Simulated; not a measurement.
# La2Se6Yb2, PBE: a self-consistent calculation at fixed positions

Program: an electronic-structure code (development build), plane waves with its own PAW datasets. The cell is strained, with displaced atoms. It was generated, and needn't be a real material.

## Input

Lengths are in Å, energies in eV and positions fractional. Keys for the starting density, mixing and convergence are left out.

```yaml
crystal:
  lattice:
    - [3.897947, -0.000361, 0.007301]
    - [1.949556, -6.280648, -0.004146]
    - [-0.017852, -0.011827, -9.543321]
  atoms:
    - { symbol: La, position: [0.75411, 0.502988, 0.751712] }
    - { symbol: La, position: [0.250516, 0.492145, 0.254253] }
    - { symbol: Se, position: [0.077064, 0.842471, 0.75743] }
    - { symbol: Se, position: [0.909433, 0.171361, 0.252931] }
    - { symbol: Yb, position: [0.989416, 0.998964, 0.008598] }
    - { symbol: Yb, position: [0.013142, 0.99611, 0.501716] }
    - { symbol: Se, position: [0.363935, 0.283619, 0.935692] }
    - { symbol: Se, position: [0.652619, 0.71316, 0.440298] }
    - { symbol: Se, position: [0.639344, 0.709475, 0.058619] }
    - { symbol: Se, position: [0.367964, 0.285961, 0.564554] }
kpoints:
  mp_grid: { grid: [5, 3, 2], shift: [0.5, 0.0, 0.0] }
magnetization:
  spin_polarized: false
scf:
  occupations: { method: fermi_dirac }
  lower_state_search: "off"
hamiltonian:
  pseudopotentials: { kind: paw }
  xc: pbe
basis:
  ecutwfc: 420
```

## Result

- Free energy: -72921.1135 eV per cell, -7292.1113 eV per atom (its zero depends on the PAW datasets)
- Energy extrapolated to zero smearing: -72920.9235 eV per cell
- Valence electrons: 166
- k-points at the start of the run: 16
- Spin: not polarised

Electrons near each atom are the smooth valence density's integral over a sphere (radii in Å: La 1.40, Se 1.40, Yb 1.40). The spheres may overlap, only waves up to 11 Å⁻¹ are summed, and the values aren't ionic charges.

| Atom | Electrons |
|---|---|
| La 1 | 8.26 |
| La 2 | 8.28 |
| Se 3 | 15.28 |
| Se 4 | 15.34 |
| Yb 5 | 22.29 |
| Yb 6 | 22.26 |
| Se 7 | 15.20 |
| Se 8 | 15.22 |
| Se 9 | 15.19 |
| Se 10 | 15.19 |

Long-wave Fourier components of the smooth valence density, as its integral over the cell times exp(-iG·r), in electrons:

| h k l | d, Å | Re | Im |
|---|---|---|---|
| 0 0 1 | 9.543 | 0.30 | -0.05 |
| 0 1 0 | 6.280 | 27.9 | -0.39 |
| 0 1 1 | 5.252 | -3.71 | 0.53 |
| 0 1 -1 | 5.240 | 4.14 | 0.13 |
| 0 0 2 | 4.772 | 37.7 | -0.19 |
| 0 1 2 | 3.804 | 26.5 | 0.71 |
| 0 1 -2 | 3.795 | 27.8 | 4.03 |
| 1 1 0 | 3.723 | 27.8 | 1.02 |
| 1 0 0 | 3.723 | 26.5 | 1.80 |
| 1 0 -1 | 3.473 | -16.3 | 2.84 |
| 1 1 -1 | 3.472 | 16.8 | 2.33 |
| 1 1 1 | 3.465 | -15.1 | 0.67 |
| 1 0 1 | 3.463 | 15.8 | 0.61 |
| 0 0 3 | 3.181 | -0.70 | -1.21 |

This state isn't known to be the ground state.
